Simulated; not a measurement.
# S6O2N4, r2SCAN: a self-consistent calculation at fixed positions

Program: an electronic-structure code (development build), plane waves with its own PAW datasets. The cell is a known structure type with other elements put in, at an estimated volume, with no exact symmetry. It was generated, and needn't be a real material.

## Input

Lengths are in Å, energies in eV and positions fractional. Keys for the starting density, mixing and convergence are left out.

```yaml
crystal:
  lattice:
    - [3.63427765, 4.46178345, 0.00462665]
    - [3.65323744, -4.47743073, 0.16544765]
    - [2.80678865, 0.10414997, -6.35532222]
  atoms:
    - { symbol: S, position: [0.442632, 0.267071, 0.796328] }
    - { symbol: S, position: [0.277507, 0.434057, 0.279901] }
    - { symbol: O, position: [0.212023, 0.171215, 0.986973] }
    - { symbol: O, position: [0.18649, 0.228689, 0.489405] }
    - { symbol: S, position: [0.448369, 0.970472, 0.667032] }
    - { symbol: S, position: [0.967442, 0.439173, 0.176276] }
    - { symbol: "N", position: [0.600078, 0.840658, 0.812279] }
    - { symbol: "N", position: [0.857503, 0.626499, 0.293665] }
    - { symbol: S, position: [0.746887, 0.978513, 0.910144] }
    - { symbol: S, position: [0.984996, 0.745574, 0.401369] }
    - { symbol: "N", position: [0.683176, 0.24565, 0.875824] }
    - { symbol: "N", position: [0.248507, 0.669534, 0.360934] }
kpoints:
  mp_grid: { grid: [4, 4, 3], shift: [0.5, 0.0, 0.0] }
magnetization:
  spin_polarized: false
scf:
  occupations: { method: gaussian, width: 0.0985 }
  lower_state_search: "off"
hamiltonian:
  pseudopotentials: { kind: paw }
  xc: r2scan
basis:
  ecutwfc: 500
```

## Result

- Free energy: -8102.4549 eV per cell, -675.2046 eV per atom (its zero depends on the PAW datasets)
- Energy extrapolated to zero smearing: -8102.4549 eV per cell
- Valence electrons: 68
- k-points at the start of the run: 24
- Spin: not polarised

Electrons near each atom are the smooth valence density's integral over a sphere (radii in Å: S 1.32, O 0.95, N 1.02). The spheres may overlap, only waves up to 11 Å⁻¹ are summed, and the values aren't ionic charges.

| Atom | Electrons |
|---|---|
| S 1 | 6.97 |
| S 2 | 6.88 |
| O 3 | 5.86 |
| O 4 | 5.80 |
| S 5 | 5.77 |
| S 6 | 5.90 |
| N 7 | 5.45 |
| N 8 | 5.64 |
| S 9 | 6.76 |
| S 10 | 7.07 |
| N 11 | 5.21 |
| N 12 | 5.28 |

Long-wave Fourier components of the smooth valence density, as its integral over the cell times exp(-iG·r), in electrons:

| h k l | d, Å | Re | Im |
|---|---|---|---|
| 0 0 1 | 6.416 | 1.18 | -0.83 |
| 0 1 0 | 5.424 | 0.53 | -6.03 |
| 1 0 0 | 5.333 | 0.40 | -6.39 |
| 1 0 1 | 4.968 | -12.5 | -9.77 |
| 0 1 1 | 4.892 | 13.1 | 10.3 |
| 1 -1 0 | 4.468 | 0.10 | 0.38 |
| 1 -1 1 | 3.728 | -1.81 | 1.93 |
| 0 1 -1 | 3.657 | -2.21 | -23.4 |
| 1 -1 -1 | 3.607 | 1.80 | 2.26 |
| 1 1 1 | 3.602 | 1.86 | -0.74 |
| 1 0 -1 | 3.571 | 2.48 | 23.8 |
| 1 1 0 | 3.367 | -15.2 | 4.19 |
| 1 0 2 | 3.254 | 3.20 | -8.00 |
| 0 0 2 | 3.208 | -2.68 | 15.4 |

This state isn't known to be the ground state.
